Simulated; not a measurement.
# Mo2Sb4, PBEsol: a self-consistent calculation at fixed positions

Program: an electronic-structure code (development build), plane waves with its own PAW datasets. The cell is a known structure type with other elements put in, at an estimated volume. It was generated, and needn't be a real material.

## Input

Lengths are in Å, energies in eV and positions fractional. Keys for the starting density, mixing and convergence are left out.

```yaml
crystal:
  lattice:
    - [6.04275421, 0.0, 0.0]
    - [0.0, 6.89119662, 0.0]
    - [0.0, 0.0, 3.27977904]
  atoms:
    - { symbol: Mo, position: [0.0, 0.0, 0.0] }
    - { symbol: Mo, position: [0.5, 0.5, 0.5] }
    - { symbol: Sb, position: [0.1764, 0.3638, 0.0] }
    - { symbol: Sb, position: [0.8236, 0.6362, 0.0] }
    - { symbol: Sb, position: [0.6764, 0.1362, 0.5] }
    - { symbol: Sb, position: [0.3236, 0.8638, 0.5] }
kpoints:
  mp_grid: { grid: [3, 3, 6], shift: [0.5, 0.0, 0.5] }
magnetization:
  spin_polarized: false
scf:
  occupations: { method: fermi_dirac }
  lower_state_search: "off"
hamiltonian:
  pseudopotentials: { kind: paw }
  xc: pbesol
basis:
  ecutwfc: 420
```

## Result

- Free energy: -35426.1087 eV per cell, -5904.3515 eV per atom (its zero depends on the PAW datasets)
- Energy extrapolated to zero smearing: -35426.0110 eV per cell
- Valence electrons: 88
- k-points at the start of the run: 12
- Spin: not polarised

Electrons near each atom are the smooth valence density's integral over a sphere (radii in Å: Mo 1.40, Sb 1.40). The spheres may overlap, only waves up to 11 Å⁻¹ are summed, and the values aren't ionic charges.

| Atom | Electrons |
|---|---|
| Mo 1 | 12.70 |
| Mo 2 | 12.70 |
| Sb 3 | 13.25 |
| Sb 4 | 13.25 |
| Sb 5 | 13.25 |
| Sb 6 | 13.25 |

Long-wave Fourier components of the smooth valence density, as its integral over the cell times exp(-iG·r), in electrons:

| h k l | d, Å | Re | Im |
|---|---|---|---|
| 1 1 0 | 4.543 | 7.74 | 0.00 |
| 1 -1 0 | 4.543 | 7.74 | 0.00 |
| 0 2 0 | 3.446 | 12.0 | 0.00 |
| 2 0 0 | 3.021 | -6.10 | 0.00 |
| 1 2 0 | 2.993 | 31.4 | 0.00 |
| 1 -2 0 | 2.993 | -31.4 | 0.00 |
| 0 1 1 | 2.962 | -7.76 | 0.00 |
| 0 1 -1 | 2.962 | -7.76 | 0.00 |
| 1 0 1 | 2.883 | 30.1 | 0.00 |
| 1 0 -1 | 2.883 | 30.1 | 0.00 |
| 2 1 0 | 2.767 | -19.8 | 0.00 |
| 2 -1 0 | 2.767 | 19.8 | 0.00 |
| 1 1 1 | 2.659 | -21.4 | 0.00 |
| 1 1 -1 | 2.659 | -21.4 | 0.00 |

This state isn't known to be the ground state.
